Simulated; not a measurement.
# Gd2S2Cs2, a composed functional +U: a self-consistent calculation at fixed positions

Program: an electronic-structure code (development build), plane waves with its own PAW datasets. The cell is a known structure type with other elements put in, at an estimated volume. It was generated, and needn't be a real material.

## Input

Lengths are in Å, energies in eV and positions fractional. Keys for the starting density, mixing and convergence are left out.

```yaml
crystal:
  lattice:
    - [4.852352, 0.0, 0.0]
    - [0.0, 4.852352, 0.0]
    - [0.0, 0.0, 7.957463]
  atoms:
    - { symbol: Gd, position: [0.0, 0.0, 0.0] }
    - { symbol: Gd, position: [0.5, 0.5, 0.0] }
    - { symbol: S, position: [0.0, 0.5, 0.1798] }
    - { symbol: S, position: [0.5, 0.0, 0.8202] }
    - { symbol: Cs, position: [0.0, 0.5, 0.6576] }
    - { symbol: Cs, position: [0.5, 0.0, 0.3424] }
kpoints:
  mp_grid: { grid: [4, 4, 3], shift: [0.0, 0.0, 0.5] }
magnetization:
  spin_polarized: false
scf:
  occupations: { method: fermi_dirac, width: 0.1491 }
hamiltonian:
  pseudopotentials: { kind: paw }
  xc: { exchange: r2scan, correlation: pbesol }
  hubbard:
    projectors: all-electron-ortho-atomic
    sites: [{ species: Gd, l: f, u: 3.81, j: 0.93 }]
basis:
  ecutwfc: 500
```

## Result

- Free energy: -31917.5502 eV per cell, -5319.5917 eV per atom (its zero depends on the PAW datasets)
- Energy extrapolated to zero smearing: -31917.3804 eV per cell
- Valence electrons: 66
- k-points at the start of the run: 26 (the crystal's symmetry wasn't imposed)
- Spin: not polarised

Electrons near each atom are the smooth valence density's integral over a sphere (radii in Å: Gd 1.40, S 1.32, Cs 1.40). The spheres may overlap, only waves up to 11 Å⁻¹ are summed, and the values aren't ionic charges.

| Atom | Electrons |
|---|---|
| Gd 1 | 16.10 |
| Gd 2 | 16.10 |
| S 3 | 5.44 |
| S 4 | 5.44 |
| Cs 5 | 6.72 |
| Cs 6 | 6.72 |

Eigenvalues of the Hubbard occupation matrices (for one spin):

- Gd 1 4f: 0.00 0.00 0.00 0.97 0.98 0.98 0.99
- Gd 2 4f: 0.00 0.00 0.00 0.97 0.98 0.98 0.99

Long-wave Fourier components of the smooth valence density, as its integral over the cell times exp(-iG·r), in electrons:

| h k l | d, Å | Re | Im |
|---|---|---|---|
| 0 0 1 | 7.957 | 29.3 | 0.00 |
| 0 1 1 | 4.143 | 0.00 | -0.64 |
| 0 1 -1 | 4.143 | 0.00 | 0.64 |
| 1 0 1 | 4.143 | 0.00 | 0.64 |
| 1 0 -1 | 4.143 | 0.00 | -0.64 |
| 0 0 2 | 3.979 | 17.3 | 0.00 |
| 1 1 0 | 3.431 | 9.42 | 0.00 |
| 1 -1 0 | 3.431 | 9.42 | 0.00 |
| 1 1 1 | 3.151 | 23.3 | 0.00 |
| 1 1 -1 | 3.151 | 23.3 | 0.00 |
| 1 -1 1 | 3.151 | 23.3 | 0.00 |
| 1 -1 -1 | 3.151 | 23.3 | 0.00 |
| 0 1 2 | 3.077 | 0.00 | 10.1 |
| 0 1 -2 | 3.077 | 0.00 | -10.1 |

This state isn't known to be the ground state.
